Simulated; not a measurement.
# Si2ThMn2, a composed functional: a self-consistent calculation at fixed positions

Program: an electronic-structure code (development build), plane waves with its own PAW datasets. The cell is strained, with displaced atoms. It was generated, and needn't be a real material.

## Input

Lengths are in Å, energies in eV and positions fractional. Keys for the starting density, mixing and convergence are left out.

```yaml
crystal:
  lattice:
    - [0.022684, 4.020338, -6.9e-05]
    - [4.072542, 0.022684, 0.006136]
    - [2.039598, 2.021601, -5.437901]
  atoms:
    - { symbol: Si, position: [0.457627, 0.370449, 0.21505] }
    - { symbol: Si, position: [0.712928, 0.656701, 0.730888] }
    - { symbol: Th, position: [0.940607, 0.969829, 0.006811] }
    - { symbol: Mn, position: [0.74544, 0.359593, 0.472133] }
    - { symbol: Mn, position: [0.293843, 0.757749, 0.512793] }
kpoints:
  mp_grid: { grid: [3, 3, 2], shift: [0, 0, 0] }
magnetization:
  spin_polarized: false
scf:
  occupations: { method: gaussian, width: 0.0574 }
hamiltonian:
  pseudopotentials: { kind: paw }
  xc:
    exchange: pbe
    correlation: pbe
    exx: { coeff: 0.238, omega: 0.216 }
basis:
  ecutwfc: 420
```

## Result

The hybrid ran on the mesh above. Its free energy and density were then corrected to a 5×5×4 mesh, by adding the change that a PBE run showed between the two meshes.

- Free energy: -22301.3321 eV per cell, -4460.2664 eV per atom (its zero depends on the PAW datasets)
- Valence electrons: 50
- k-points at the start of the run: 10
- Spin: not polarised

Electrons near each atom are the smooth valence density's integral over a sphere (radii in Å: Si 1.40, Th 1.40, Mn 1.40). The spheres may overlap, only waves up to 11 Å⁻¹ are summed, and the values aren't ionic charges.

| Atom | Electrons |
|---|---|
| Si 1 | 3.70 |
| Si 2 | 3.78 |
| Th 3 | 8.57 |
| Mn 4 | 14.78 |
| Mn 5 | 14.73 |

Long-wave Fourier components of the smooth valence density, as its integral over the cell times exp(-iG·r), in electrons:

| h k l | d, Å | Re | Im |
|---|---|---|---|
| 0 0 1 | 5.441 | -17.9 | -1.57 |
| 0 1 0 | 3.818 | -3.70 | 4.02 |
| 0 1 1 | 3.810 | 6.94 | -0.83 |
| 1 0 1 | 3.771 | 9.33 | 2.39 |
| 1 0 0 | 3.771 | -0.49 | 3.88 |
| 1 1 1 | 2.877 | -13.7 | 9.60 |
| 1 -1 0 | 2.845 | -12.5 | -4.66 |
| 0 0 2 | 2.720 | 20.1 | 0.89 |
| 0 1 -1 | 2.713 | 11.8 | -3.00 |
| 0 1 2 | 2.705 | 2.48 | 0.91 |
| 1 0 2 | 2.693 | -4.04 | 0.85 |
| 1 0 -1 | 2.693 | 3.86 | 0.38 |
| 1 1 0 | 2.546 | 18.0 | -7.19 |
| 1 1 2 | 2.541 | 19.4 | -6.10 |

This state isn't known to be the ground state.
